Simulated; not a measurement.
# Pb3O8V2, PBE: a self-consistent calculation at fixed positions

Program: an electronic-structure code (development build), plane waves with its own PAW datasets. The cell is disordered. It was generated, and needn't be a real material.

## Input

Lengths are in Å, energies in eV and positions fractional. Keys for the starting density, mixing and convergence are left out.

```yaml
crystal:
  lattice:
    - [3.398858, 0.238835, -4.932219]
    - [-0.030039, 6.536562, 1.288924]
    - [5.868464, 0.331766, 1.348492]
  atoms:
    - { symbol: Pb, position: [0.968123, 0.041864, 0.507012] }
    - { symbol: O, position: [0.803806, 0.652735, 0.627344] }
    - { symbol: O, position: [0.378802, 0.376503, 0.604688] }
    - { symbol: O, position: [0.307484, 0.01916, 0.092131] }
    - { symbol: O, position: [0.335812, 0.740855, 0.177573] }
    - { symbol: O, position: [0.761414, 0.323282, 0.732537] }
    - { symbol: O, position: [0.624134, 0.915821, 0.194388] }
    - { symbol: O, position: [0.122863, 0.551202, 0.481585] }
    - { symbol: O, position: [0.693036, 0.283138, 0.406328] }
    - { symbol: Pb, position: [0.909506, 0.649884, 0.170474] }
    - { symbol: Pb, position: [0.001998, 0.196624, 0.978544] }
    - { symbol: V, position: [0.442363, 0.382882, 0.147712] }
    - { symbol: V, position: [0.383032, 0.765289, 0.676941] }
kpoints:
  mp_grid: { grid: [4, 3, 3], shift: [0.0, 0.0, 0.0] }
magnetization:
  spin_polarized: false
scf:
  occupations: { method: fermi_dirac }
  lower_state_search: "off"
hamiltonian:
  pseudopotentials: { kind: paw }
  xc: pbe
basis:
  ecutwfc: 420
```

## Result

- Free energy: -46055.8757 eV per cell, -3542.7597 eV per atom (its zero depends on the PAW datasets)
- Energy extrapolated to zero smearing: -46055.5505 eV per cell
- Valence electrons: 116
- k-points at the start of the run: 19
- Spin: not polarised

Electrons near each atom are the smooth valence density's integral over a sphere (radii in Å: Pb 1.40, O 0.95, V 1.40). The spheres may overlap, only waves up to 11 Å⁻¹ are summed, and the values aren't ionic charges.

| Atom | Electrons |
|---|---|
| Pb 1 | 11.84 |
| O 2 | 5.32 |
| O 3 | 5.28 |
| O 4 | 5.36 |
| O 5 | 5.29 |
| O 6 | 5.30 |
| O 7 | 5.33 |
| O 8 | 5.26 |
| O 9 | 5.32 |
| Pb 10 | 11.82 |
| Pb 11 | 11.87 |
| V 12 | 11.36 |
| V 13 | 11.31 |

Long-wave Fourier components of the smooth valence density, as its integral over the cell times exp(-iG·r), in electrons:

| h k l | d, Å | Re | Im |
|---|---|---|---|
| 0 1 0 | 6.537 | -5.15 | -1.44 |
| 0 0 1 | 5.539 | -2.92 | -10.8 |
| 1 0 0 | 5.489 | 4.67 | -0.74 |
| 1 0 1 | 4.975 | -1.95 | -3.32 |
| 1 -1 0 | 4.606 | 1.38 | 3.15 |
| 0 1 1 | 4.578 | 4.79 | -5.38 |
| 1 -1 1 | 3.996 | -7.96 | -6.16 |
| 0 1 -1 | 3.945 | 1.20 | -5.39 |
| 1 1 1 | 3.923 | 4.68 | 0.33 |
| 1 1 0 | 3.891 | 13.0 | -4.33 |
| 1 0 -1 | 3.312 | -2.49 | -6.77 |
| 0 2 0 | 3.269 | -12.2 | -1.17 |
| 1 -1 -1 | 3.214 | 10.7 | 0.05 |
| 1 -2 0 | 3.045 | 1.88 | 28.2 |

This state isn't known to be the ground state.
